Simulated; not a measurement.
# NdO2, r2SCAN: a self-consistent calculation at fixed positions

Program: an electronic-structure code (development build), plane waves with its own PAW datasets. The system is an isolated atom, molecule or cluster in a periodic box.

## Input

Lengths are in Å, energies in eV and positions fractional. Keys for the starting density, mixing and convergence are left out.

```yaml
crystal:
  lattice:
    - [12.625156, 0.0, 0.0]
    - [0.0, 12.038902, 0.0]
    - [0.0, 0.0, 11.788136]
  atoms:
    - { symbol: Nd, position: [0.584712109, 0.57729505, 0.431697031], spin: 3 }
    - { symbol: O, position: [0.403076473, 0.486782515, 0.441254725] }
    - { symbol: O, position: [0.596923527, 0.42270495, 0.568302969] }
kpoints:
  mp_grid: { grid: [1, 1, 1], shift: [0.0, 0.0, 0.0] }
magnetization:
  spin_polarized: true
scf:
  occupations: { method: fermi_dirac }
hamiltonian:
  pseudopotentials: { kind: paw }
  xc: r2scan
basis:
  ecutwfc: 500
```

## Result

- Free energy: -8476.4585 eV per cell, -2825.4862 eV per atom (its zero depends on the PAW datasets)
- Energy extrapolated to zero smearing: -8476.4265 eV per cell
- Valence electrons: 26
- k-points at the start of the run: 1
- Spin: collinear
- Total spin moment of the cell: about 2.0 μB

Electrons near each atom are the smooth valence density's integral over a sphere (radii in Å: Nd 1.40, O 0.95). The spheres may overlap, only waves up to 11 Å⁻¹ are summed, and the values aren't ionic charges. The spin moments are the program's own, from other spheres that don't overlap.

| Atom | Electrons | Spin moment, μB |
|---|---|---|
| Nd 1 | 11.57 | 3.59 |
| O 2 | 5.30 | -0.99 |
| O 3 | 5.32 | -0.91 |

Long-wave Fourier components of the smooth valence density, as its integral over the cell times exp(-iG·r), in electrons:

| h k l | d, Å | Re | Im |
|---|---|---|---|
| 1 0 0 | 12.625 | -21.2 | 6.25 |
| 0 1 0 | 12.039 | -22.9 | 2.18 |
| 0 0 1 | 11.788 | -23.0 | -4.74 |
| 1 1 0 | 8.713 | 17.3 | -6.81 |
| 1 -1 0 | 8.713 | 20.0 | -2.98 |
| 1 0 1 | 8.616 | 18.4 | -1.43 |
| 1 0 -1 | 8.616 | 19.0 | -9.32 |
| 0 1 1 | 8.423 | 23.6 | 2.40 |
| 0 1 -1 | 8.423 | 17.0 | -6.08 |
| 1 1 1 | 7.007 | -17.6 | 4.22 |
| 1 1 -1 | 7.007 | -13.0 | 7.42 |
| 1 -1 1 | 7.007 | -14.5 | -2.88 |
| 1 -1 -1 | 7.007 | -20.8 | 8.02 |
| 2 0 0 | 6.313 | 9.43 | -9.63 |

This state isn't known to be the ground state.
